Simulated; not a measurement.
# GaAg, a composed functional: a self-consistent calculation at fixed positions

Program: an electronic-structure code (development build), plane waves with its own PAW datasets. The cell matches entry 1509342 of the Crystallography Open Database, at 1.012 times its volume per atom.

## Input

Lengths are in Å, energies in eV and positions fractional. Keys for the starting density, mixing and convergence are left out.

```yaml
crystal:
  lattice:
    - [3.183789, 0.0, 0.0]
    - [0.0, 3.183789, 0.0]
    - [0.0, 0.0, 3.183789]
  atoms:
    - { symbol: Ga, position: [0.5, 0.5, 0.5] }
    - { symbol: Ag, position: [0.0, 0.0, 0.0] }
kpoints:
  mp_grid: { grid: [6, 6, 6], shift: [0.5, 0.5, 0.5] }
magnetization:
  spin_polarized: false
scf:
  occupations: { method: fermi_dirac, width: 0.0625 }
  lower_state_search: "off"
hamiltonian:
  pseudopotentials: { kind: paw }
  xc: { exchange: { slater: 0.68, rpbe: 0.32 }, correlation: lyp }
basis:
  ecutwfc: 420
```

## Result

- Free energy: -11173.4073 eV per cell, -5586.7037 eV per atom (its zero depends on the PAW datasets)
- Energy extrapolated to zero smearing: -11173.4056 eV per cell
- Valence electrons: 32
- k-points at the start of the run: 10
- Spin: not polarised

Electrons near each atom are the smooth valence density's integral over a sphere (radii in Å: Ga 1.40, Ag 1.40). The spheres may overlap, only waves up to 11 Å⁻¹ are summed, and the values aren't ionic charges.

| Atom | Electrons |
|---|---|
| Ga 1 | 12.10 |
| Ag 2 | 18.19 |

Long-wave Fourier components of the smooth valence density, as its integral over the cell times exp(-iG·r), in electrons:

| h k l | d, Å | Re | Im |
|---|---|---|---|
| 0 0 1 | 3.184 | 3.76 | 0.00 |
| 0 1 0 | 3.184 | 3.76 | 0.00 |
| 1 0 0 | 3.184 | 3.76 | 0.00 |
| 0 1 1 | 2.251 | 17.2 | 0.00 |
| 0 1 -1 | 2.251 | 17.2 | 0.00 |
| 1 0 1 | 2.251 | 17.2 | 0.00 |
| 1 0 -1 | 2.251 | 17.2 | 0.00 |
| 1 1 0 | 2.251 | 17.2 | 0.00 |
| 1 -1 0 | 2.251 | 17.2 | 0.00 |
| 1 1 1 | 1.838 | 0.88 | 0.00 |
| 1 1 -1 | 1.838 | 0.88 | 0.00 |
| 1 -1 1 | 1.838 | 0.88 | 0.00 |
| 1 -1 -1 | 1.838 | 0.88 | 0.00 |
| 0 0 2 | 1.592 | 11.4 | 0.00 |

This state isn't known to be the ground state.
